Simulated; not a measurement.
# F12V2Hf2, LDA: a self-consistent calculation at fixed positions

Program: an electronic-structure code (development build), plane waves with its own PAW datasets. The cell is a slab in vacuum. It was generated, and needn't be a real material.

## Input

Lengths are in Å, energies in eV and positions fractional. Keys for the starting density, mixing and convergence are left out.

```yaml
crystal:
  lattice:
    - [8.050156, 0.0, 0.0]
    - [0.606037, -5.823626, 0.0]
    - [0.0, 0.0, 16.21937]
  atoms:
    - { symbol: F, position: [0.591948, 0.371403, 0.157443] }
    - { symbol: F, position: [0.059901, 0.837652, 0.341243] }
    - { symbol: F, position: [0.108149, 0.322474, 0.141242] }
    - { symbol: F, position: [0.587652, 0.88875, 0.337462] }
    - { symbol: F, position: [0.891589, 0.119565, 0.043931] }
    - { symbol: F, position: [0.361177, 0.623837, 0.23956] }
    - { symbol: F, position: [0.370417, 0.115653, 0.049257] }
    - { symbol: F, position: [0.863299, 0.647998, 0.238192] }
    - { symbol: F, position: [0.370365, 0.60504, 0.047886] }
    - { symbol: F, position: [0.854781, 0.081687, 0.239588] }
    - { symbol: F, position: [0.873043, 0.613723, 0.039462] }
    - { symbol: F, position: [0.351442, 0.12237, 0.249695] }
    - { symbol: V, position: [0.8987, 0.383194, 0.143168] }
    - { symbol: V, position: [0.361258, 0.867402, 0.329951] }
    - { symbol: Hf, position: [0.362878, 0.356657, 0.138788] }
    - { symbol: Hf, position: [0.841765, 0.891508, 0.338299] }
kpoints:
  mp_grid: { grid: [3, 3, 1], shift: [0.0, 0.0, 0.0] }
magnetization:
  spin_polarized: false
scf:
  occupations: { method: fermi_dirac, width: 0.0172 }
  lower_state_search: "off"
hamiltonian:
  pseudopotentials: { kind: paw }
  xc: lda
basis:
  ecutwfc: 420
```

## Result

- Free energy: -46199.8366 eV per cell, -2887.4898 eV per atom (its zero depends on the PAW datasets)
- Energy extrapolated to zero smearing: -46199.8014 eV per cell
- Valence electrons: 162
- k-points at the start of the run: 5
- Spin: not polarised

Electrons near each atom are the smooth valence density's integral over a sphere (radii in Å: F 0.96, V 1.40, Hf 1.40). The spheres may overlap, only waves up to 11 Å⁻¹ are summed, and the values aren't ionic charges.

| Atom | Electrons |
|---|---|
| F 1 | 6.74 |
| F 2 | 6.85 |
| F 3 | 6.81 |
| F 4 | 6.76 |
| F 5 | 6.49 |
| F 6 | 6.66 |
| F 7 | 6.62 |
| F 8 | 6.65 |
| F 9 | 6.61 |
| F 10 | 6.68 |
| F 11 | 6.49 |
| F 12 | 6.68 |
| V 13 | 12.39 |
| V 14 | 12.25 |
| Hf 15 | 24.24 |
| Hf 16 | 24.62 |

Long-wave Fourier components of the smooth valence density, as its integral over the cell times exp(-iG·r), in electrons:

| h k l | d, Å | Re | Im |
|---|---|---|---|
| 0 0 1 | 16.219 | 34.2 | -120 |
| 0 0 2 | 8.110 | -37.6 | -21.7 |
| 1 0 0 | 8.007 | 0.30 | -0.40 |
| 1 0 1 | 7.180 | -5.71 | -14.2 |
| 1 0 -1 | 7.180 | -7.13 | -15.2 |
| 0 1 0 | 5.824 | 5.40 | -1.78 |
| 1 0 2 | 5.698 | -21.1 | 7.83 |
| 1 0 -2 | 5.698 | 23.2 | -14.8 |
| 0 1 1 | 5.481 | -34.2 | -45.6 |
| 0 1 -1 | 5.481 | -37.4 | -30.9 |
| 0 0 3 | 5.407 | 18.3 | -16.4 |
| 1 1 0 | 4.960 | -8.15 | 25.6 |
| 1 1 1 | 4.743 | 18.2 | 4.25 |
| 1 1 -1 | 4.743 | -23.7 | -7.82 |

This state isn't known to be the ground state.
